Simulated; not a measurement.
# MgI2, PBE: a self-consistent calculation at fixed positions

Program: an electronic-structure code (development build), plane waves with its own PAW datasets. The cell is strained, with displaced atoms. It was generated, and needn't be a real material.

## Input

Lengths are in Å, energies in eV and positions fractional. Keys for the starting density, mixing and convergence are left out.

```yaml
crystal:
  lattice:
    - [4.257779, 0.0485, 0.059403]
    - [-2.086887, 3.494435, 0.028963]
    - [0.098136, 0.111909, 6.720194]
  atoms:
    - { symbol: Mg, position: [0.022142, 0.004102, 0.990643] }
    - { symbol: I, position: [0.340205, 0.67259, 0.719903] }
    - { symbol: I, position: [0.647511, 0.321464, 0.230978] }
kpoints:
  mp_grid: { grid: [5, 5, 3], shift: [0.0, 0.0, 0.0] }
magnetization:
  spin_polarized: false
scf:
  occupations: { method: tetrahedron }
  lower_state_search: "off"
hamiltonian:
  pseudopotentials: { kind: paw }
  xc: pbe
basis:
  ecutwfc: 420
```

## Result

- Free energy: -16952.6835 eV per cell, -5650.8945 eV per atom (its zero depends on the PAW datasets)
- Valence electrons: 44
- k-points at the start of the run: 38
- Spin: not polarised

Electrons near each atom are the smooth valence density's integral over a sphere (radii in Å: Mg 1.40, I 1.40). The spheres may overlap, only waves up to 11 Å⁻¹ are summed, and the values aren't ionic charges.

| Atom | Electrons |
|---|---|
| Mg 1 | 8.79 |
| I 2 | 15.12 |
| I 3 | 15.14 |

Long-wave Fourier components of the smooth valence density, as its integral over the cell times exp(-iG·r), in electrons:

| h k l | d, Å | Re | Im |
|---|---|---|---|
| 0 0 1 | 6.715 | 7.92 | 0.41 |
| 1 0 0 | 3.678 | -5.90 | -1.58 |
| 1 -1 0 | 3.605 | -3.63 | -1.08 |
| 0 1 0 | 3.517 | -2.88 | -0.39 |
| 0 0 2 | 3.358 | -13.8 | -5.87 |
| 1 0 1 | 3.284 | 25.2 | 2.92 |
| 1 -1 1 | 3.185 | -10.9 | -3.60 |
| 1 0 -1 | 3.171 | -9.93 | 0.54 |
| 1 -1 -1 | 3.167 | 25.8 | -3.77 |
| 0 1 1 | 3.158 | -11.1 | -2.97 |
| 0 1 -1 | 3.074 | 25.6 | -3.13 |
| 1 0 2 | 2.533 | 14.8 | 2.83 |
| 0 1 2 | 2.469 | 14.4 | 3.31 |
| 1 -1 2 | 2.466 | 14.8 | 2.88 |

This state isn't known to be the ground state.
